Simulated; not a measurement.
# W2SrRh2, r2SCAN: a self-consistent calculation at fixed positions

Program: an electronic-structure code (development build), plane waves with its own PAW datasets. The cell is a known structure type with other elements put in, at an estimated volume. It was generated, and needn't be a real material.

## Input

Lengths are in Å, energies in eV and positions fractional. Keys for the starting density, mixing and convergence are left out.

```yaml
crystal:
  lattice:
    - [0.0, 3.97815323, 0.0]
    - [3.97815323, 0.0, 0.0]
    - [1.98907661, 1.98907661, -5.49178537]
  atoms:
    - { symbol: W, position: [0.375, 0.375, 0.25] }
    - { symbol: W, position: [0.625, 0.625, 0.75] }
    - { symbol: Sr, position: [0.0, 0.0, 0.0] }
    - { symbol: Rh, position: [0.75, 0.25, 0.5] }
    - { symbol: Rh, position: [0.25, 0.75, 0.5] }
kpoints:
  mp_grid: { grid: [5, 5, 4], shift: [0.0, 0.0, 0.0] }
magnetization:
  spin_polarized: false
scf:
  occupations: { method: fermi_dirac }
  lower_state_search: "off"
hamiltonian:
  pseudopotentials: { kind: paw }
  xc: r2scan
basis:
  ecutwfc: 500
```

## Result

- Free energy: -37176.5741 eV per cell, -7435.3148 eV per atom (its zero depends on the PAW datasets)
- Energy extrapolated to zero smearing: -37176.5038 eV per cell
- Valence electrons: 72
- k-points at the start of the run: 33
- Spin: not polarised

Electrons near each atom are the smooth valence density's integral over a sphere (radii in Å: W 1.40, Sr 1.40, Rh 1.40). The spheres may overlap, only waves up to 11 Å⁻¹ are summed, and the values aren't ionic charges.

| Atom | Electrons |
|---|---|
| W 1 | 12.87 |
| W 2 | 12.87 |
| Sr 3 | 8.30 |
| Rh 4 | 16.94 |
| Rh 5 | 16.94 |

Long-wave Fourier components of the smooth valence density, as its integral over the cell times exp(-iG·r), in electrons:

| h k l | d, Å | Re | Im |
|---|---|---|---|
| 0 0 1 | 5.492 | -21.6 | 0.00 |
| 0 1 0 | 3.740 | -7.03 | 0.00 |
| 0 1 1 | 3.740 | -7.03 | 0.00 |
| 1 0 0 | 3.740 | -7.03 | 0.00 |
| 1 0 1 | 3.740 | -7.03 | 0.00 |
| 1 1 1 | 2.813 | -2.34 | 0.00 |
| 1 -1 0 | 2.813 | -2.34 | 0.00 |
| 0 0 2 | 2.746 | 10.9 | 0.00 |
| 0 1 -1 | 2.694 | 13.1 | 0.00 |
| 1 0 -1 | 2.694 | 13.1 | 0.00 |
| 0 1 2 | 2.694 | 13.1 | 0.00 |
| 1 0 2 | 2.694 | 13.1 | 0.00 |
| 1 1 0 | 2.504 | 21.6 | 0.00 |
| 1 1 2 | 2.504 | 21.6 | 0.00 |

This state isn't known to be the ground state.
